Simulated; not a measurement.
# Yb2N4H8, r2SCAN: a self-consistent calculation at fixed positions

Program: an electronic-structure code (development build), plane waves with its own PAW datasets. The cell is a slab in vacuum. It was generated, and needn't be a real material.

## Input

Lengths are in Å, energies in eV and positions fractional. Keys for the starting density, mixing and convergence are left out.

```yaml
crystal:
  lattice:
    - [5.191042, 0.0, 0.0]
    - [-2.408172, -9.668394, 0.0]
    - [0.0, 0.0, 19.11988196]
  atoms:
    - { symbol: Yb, position: [0.976068, 0.95202, 0.4450436] }
    - { symbol: Yb, position: [0.522455, 0.099947, 0.55500449] }
    - { symbol: "N", position: [0.647398, 0.329832, 0.48378592] }
    - { symbol: "N", position: [0.466563, 0.942588, 0.4487227] }
    - { symbol: "N", position: [0.845859, 0.709132, 0.51549662] }
    - { symbol: "N", position: [0.016731, 0.094013, 0.55464607] }
    - { symbol: H, position: [0.808318, 0.290705, 0.45866039] }
    - { symbol: H, position: [0.231758, 0.513243, 0.54174174] }
    - { symbol: H, position: [0.491298, 0.295052, 0.45678774] }
    - { symbol: H, position: [0.417169, 0.832802, 0.44456341] }
    - { symbol: H, position: [0.013895, 0.749913, 0.54165182] }
    - { symbol: H, position: [0.252717, 0.521377, 0.45721422] }
    - { symbol: H, position: [0.698369, 0.749567, 0.54373927] }
    - { symbol: H, position: [0.082341, 0.211148, 0.55543659] }
kpoints:
  mp_grid: { grid: [4, 2, 1], shift: [0.5, 0.0, 0.0] }
magnetization:
  spin_polarized: false
scf:
  occupations: { method: fermi_dirac, width: 0.016 }
  lower_state_search: standard
hamiltonian:
  pseudopotentials: { kind: paw }
  xc: r2scan
efield:
  axis: 3
  dipole_correction: true
basis:
  ecutwfc: 500
```

## Result

- Free energy: -29274.5128 eV per cell, -2091.0366 eV per atom (its zero depends on the PAW datasets)
- Energy extrapolated to zero smearing: -29274.5033 eV per cell
- Valence electrons: 76
- k-points at the start of the run: 4
- Spin: not polarised

Electrons near each atom are the smooth valence density's integral over a sphere (radii in Å: Yb 1.40, N 1.02, H 0.66). The spheres may overlap, only waves up to 11 Å⁻¹ are summed, and the values aren't ionic charges.

| Atom | Electrons |
|---|---|
| Yb 1 | 21.84 |
| Yb 2 | 21.84 |
| N 3 | 5.09 |
| N 4 | 4.85 |
| N 5 | 5.03 |
| N 6 | 4.79 |
| H 7 | 0.82 |
| H 8 | 0.42 |
| H 9 | 1.10 |
| H 10 | 0.88 |
| H 11 | 1.01 |
| H 12 | 0.42 |
| H 13 | 0.85 |
| H 14 | 0.78 |

Long-wave Fourier components of the smooth valence density, as its integral over the cell times exp(-iG·r), in electrons:

| h k l | d, Å | Re | Im |
|---|---|---|---|
| 0 0 1 | 19.120 | -71.5 | 0.09 |
| 0 1 0 | 9.668 | 43.3 | -6.94 |
| 0 0 2 | 9.560 | 59.1 | -0.13 |
| 0 1 1 | 8.628 | -33.2 | 5.44 |
| 0 1 -1 | 8.628 | -47.0 | 7.41 |
| 0 1 2 | 6.798 | 18.8 | -3.17 |
| 0 1 -2 | 6.798 | 43.7 | -6.81 |
| 0 0 3 | 6.373 | -41.1 | 0.10 |
| 0 1 3 | 5.321 | -2.78 | 0.57 |
| 0 1 -3 | 5.321 | -34.4 | 5.31 |
| 1 0 0 | 5.037 | -0.01 | 11.0 |
| 1 -1 0 | 4.989 | 2.49 | -16.0 |
| 1 0 1 | 4.871 | -0.04 | -19.6 |
| 1 0 -1 | 4.871 | 0.13 | -1.81 |

This state isn't known to be the ground state.
